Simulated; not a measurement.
# Pr2Cr2O8, PBE: a self-consistent calculation at fixed positions

Program: an electronic-structure code (development build), plane waves with its own PAW datasets. The cell is strained, with displaced atoms. It was generated, and needn't be a real material.

## Input

Lengths are in Å, energies in eV and positions fractional. Keys for the starting density, mixing and convergence are left out.

```yaml
crystal:
  lattice:
    - [-3.710604, 3.714233, 3.369745]
    - [3.698296, -3.709392, 3.350153]
    - [3.692089, 3.690877, -3.364215]
  atoms:
    - { symbol: Pr, position: [0.990361, 0.991068, 0.994873] }
    - { symbol: Pr, position: [0.751018, 0.254386, 0.501939] }
    - { symbol: Cr, position: [0.495703, 0.497414, 0.996132] }
    - { symbol: Cr, position: [0.25303, 0.749176, 0.495574] }
    - { symbol: O, position: [0.508942, 0.328815, 0.178426] }
    - { symbol: O, position: [0.078367, 0.403171, 0.318366] }
    - { symbol: O, position: [0.148438, 0.334436, 0.814348] }
    - { symbol: O, position: [0.088084, 0.772282, 0.679894] }
    - { symbol: O, position: [0.229308, 0.909858, 0.307616] }
    - { symbol: O, position: [0.666567, 0.482765, 0.816901] }
    - { symbol: O, position: [0.606216, 0.923479, 0.689919] }
    - { symbol: O, position: [0.666884, 0.848052, 0.175976] }
kpoints:
  mp_grid: { grid: [4, 4, 4], shift: [0.0, 0.0, 0.0] }
magnetization:
  spin_polarized: false
scf:
  occupations: { method: fermi_dirac }
  lower_state_search: "off"
hamiltonian:
  pseudopotentials: { kind: paw }
  xc: pbe
basis:
  ecutwfc: 420
```

## Result

- Free energy: -25174.0237 eV per cell, -2097.8353 eV per atom (its zero depends on the PAW datasets)
- Energy extrapolated to zero smearing: -25173.5249 eV per cell
- Valence electrons: 102
- k-points at the start of the run: 36
- Spin: not polarised

Electrons near each atom are the smooth valence density's integral over a sphere (radii in Å: Pr 1.40, Cr 1.40, O 0.95). The spheres may overlap, only waves up to 11 Å⁻¹ are summed, and the values aren't ionic charges.

| Atom | Electrons |
|---|---|
| Pr 1 | 10.31 |
| Pr 2 | 10.29 |
| Cr 3 | 15.32 |
| Cr 4 | 15.32 |
| O 5 | 5.64 |
| O 6 | 5.66 |
| O 7 | 5.65 |
| O 8 | 5.64 |
| O 9 | 5.65 |
| O 10 | 5.66 |
| O 11 | 5.65 |
| O 12 | 5.65 |

Long-wave Fourier components of the smooth valence density, as its integral over the cell times exp(-iG·r), in electrons:

| h k l | d, Å | Re | Im |
|---|---|---|---|
| 1 -1 0 | 5.244 | -0.26 | 0.18 |
| 0 0 1 | 5.218 | 0.67 | 0.54 |
| 1 0 -1 | 4.981 | -4.33 | 5.19 |
| 1 0 0 | 4.980 | -4.52 | -4.42 |
| 0 1 -1 | 4.973 | -4.77 | -4.40 |
| 0 1 0 | 4.963 | -4.78 | 5.00 |
| 1 -1 1 | 3.703 | 41.2 | 0.92 |
| 1 -1 -1 | 3.695 | 41.9 | -0.76 |
| 1 1 -1 | 3.360 | -0.44 | 1.05 |
| 2 -1 0 | 2.978 | -11.2 | 10.9 |
| 2 -1 -1 | 2.976 | -11.6 | -11.1 |
| 1 -2 1 | 2.971 | -10.5 | -11.1 |
| 1 -2 0 | 2.967 | -10.2 | 10.3 |
| 0 1 -2 | 2.965 | -10.7 | 11.4 |

This state isn't known to be the ground state.
